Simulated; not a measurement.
# Rh4Sr2, PBE: a self-consistent calculation at fixed positions

Program: an electronic-structure code (development build), plane waves with its own PAW datasets. The cell is strained, with displaced atoms. It was generated, and needn't be a real material.

## Input

Lengths are in Å, energies in eV and positions fractional. Keys for the starting density, mixing and convergence are left out.

```yaml
crystal:
  lattice:
    - [0.058858, 3.903474, 3.925262]
    - [3.859469, 0.197242, 3.786879]
    - [3.950994, 3.856615, 0.105717]
  atoms:
    - { symbol: Rh, position: [0.638468, 0.592251, 0.623923] }
    - { symbol: Rh, position: [0.105099, 0.636919, 0.608453] }
    - { symbol: Rh, position: [0.685773, 0.640741, 0.062046] }
    - { symbol: Rh, position: [0.638, 0.130582, 0.609807] }
    - { symbol: Sr, position: [0.991648, 0.950897, 0.030563] }
    - { symbol: Sr, position: [0.285033, 0.253337, 0.275818] }
kpoints:
  mp_grid: { grid: [4, 4, 4], shift: [0.0, 0.5, 0.5] }
magnetization:
  spin_polarized: false
scf:
  occupations: { method: methfessel_paxton, width: 0.0987 }
  lower_state_search: "off"
hamiltonian:
  pseudopotentials: { kind: paw }
  xc: pbe
basis:
  ecutwfc: 420
```

## Result

- Free energy: -32700.2129 eV per cell, -5450.0355 eV per atom (its zero depends on the PAW datasets)
- Energy extrapolated to zero smearing: -32700.2112 eV per cell
- Valence electrons: 88
- k-points at the start of the run: 32
- Spin: not polarised

Electrons near each atom are the smooth valence density's integral over a sphere (radii in Å: Rh 1.40, Sr 1.40). The spheres may overlap, only waves up to 11 Å⁻¹ are summed, and the values aren't ionic charges.

| Atom | Electrons |
|---|---|
| Rh 1 | 16.32 |
| Rh 2 | 16.40 |
| Rh 3 | 16.42 |
| Rh 4 | 16.39 |
| Sr 5 | 8.29 |
| Sr 6 | 8.26 |

Long-wave Fourier components of the smooth valence density, as its integral over the cell times exp(-iG·r), in electrons:

| h k l | d, Å | Re | Im |
|---|---|---|---|
| 1 1 1 | 4.550 | -10.8 | -11.2 |
| 1 0 0 | 4.458 | -6.94 | 18.8 |
| 0 0 1 | 4.381 | -12.7 | 13.7 |
| 0 1 0 | 4.244 | -13.2 | 13.5 |
| 0 1 1 | 3.873 | -1.36 | 1.45 |
| 1 1 0 | 3.797 | -3.70 | 4.90 |
| 1 0 1 | 3.773 | -3.47 | 1.06 |
| 2 1 1 | 2.767 | 6.55 | -10.2 |
| 1 1 2 | 2.758 | 7.71 | -3.46 |
| 1 0 -1 | 2.726 | 10.5 | 4.81 |
| 1 2 1 | 2.697 | 7.42 | -3.46 |
| 1 -1 0 | 2.651 | 6.97 | -8.62 |
| 0 1 -1 | 2.594 | 7.81 | 8.22 |
| 1 2 2 | 2.360 | 15.2 | -10.9 |

This state isn't known to be the ground state.
